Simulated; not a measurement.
# Cl6Ti2Hg2, r2SCAN: a self-consistent calculation at fixed positions

Program: an electronic-structure code (development build), plane waves with its own PAW datasets. The cell is a known structure type with other elements put in, at an estimated volume. It was generated, and needn't be a real material.

## Input

Lengths are in Å, energies in eV and positions fractional. Keys for the starting density, mixing and convergence are left out.

```yaml
crystal:
  lattice:
    - [3.340352, 5.785658, 0.0]
    - [-3.340352, 5.785658, 0.0]
    - [-3.340352, 1.928549, 5.632991]
  atoms:
    - { symbol: Cl, position: [0.665, 0.085, 0.75] }
    - { symbol: Cl, position: [0.25, 0.915, 0.75] }
    - { symbol: Cl, position: [0.835, 0.5, 0.75] }
    - { symbol: Cl, position: [0.75, 0.085, 0.25] }
    - { symbol: Cl, position: [0.335, 0.915, 0.25] }
    - { symbol: Cl, position: [0.165, 0.5, 0.25] }
    - { symbol: Ti, position: [0.0, 0.0, 0.0] }
    - { symbol: Ti, position: [0.5, 0.0, 0.5] }
    - { symbol: Hg, position: [0.25, 0.5, 0.75] }
    - { symbol: Hg, position: [0.75, 0.5, 0.25] }
kpoints:
  mp_grid: { grid: [4, 4, 3], shift: [0.0, 0.5, 0.5] }
magnetization:
  spin_polarized: false
scf:
  occupations: { method: fermi_dirac }
  lower_state_search: "off"
hamiltonian:
  pseudopotentials: { kind: paw }
  xc: r2scan
basis:
  ecutwfc: 500
```

## Result

- Free energy: -39176.8052 eV per cell, -3917.6805 eV per atom (its zero depends on the PAW datasets)
- Energy extrapolated to zero smearing: -39176.6750 eV per cell
- Valence electrons: 106
- k-points at the start of the run: 16
- Spin: not polarised

Electrons near each atom are the smooth valence density's integral over a sphere (radii in Å: Cl 1.28, Ti 1.40, Hg 1.40). The spheres may overlap, only waves up to 11 Å⁻¹ are summed, and the values aren't ionic charges.

| Atom | Electrons |
|---|---|
| Cl 1 | 6.28 |
| Cl 2 | 6.28 |
| Cl 3 | 6.28 |
| Cl 4 | 6.28 |
| Cl 5 | 6.28 |
| Cl 6 | 6.28 |
| Ti 7 | 10.78 |
| Ti 8 | 10.78 |
| Hg 9 | 18.58 |
| Hg 10 | 18.58 |

Long-wave Fourier components of the smooth valence density, as its integral over the cell times exp(-iG·r), in electrons:

| h k l | d, Å | Re | Im |
|---|---|---|---|
| 1 0 -1 | 4.774 | -6.47 | 0.00 |
| 1 1 1 | 4.774 | -6.47 | 0.00 |
| 0 1 0 | 4.774 | -6.47 | 0.00 |
| 1 0 1 | 3.412 | 37.4 | 0.00 |
| 0 1 2 | 3.412 | 37.4 | 0.00 |
| 1 1 -1 | 3.412 | 37.4 | 0.00 |
| 1 -1 -1 | 3.340 | 32.9 | 0.00 |
| 2 1 0 | 3.340 | 32.9 | 0.00 |
| 1 2 1 | 3.340 | 32.9 | 0.00 |
| 1 -1 0 | 2.873 | -12.3 | 0.00 |
| 1 -1 -2 | 2.873 | 12.3 | 0.00 |
| 2 1 1 | 2.873 | 12.3 | 0.00 |
| 2 1 -1 | 2.873 | -12.3 | 0.00 |
| 1 2 0 | 2.873 | 12.3 | 0.00 |

This state isn't known to be the ground state.
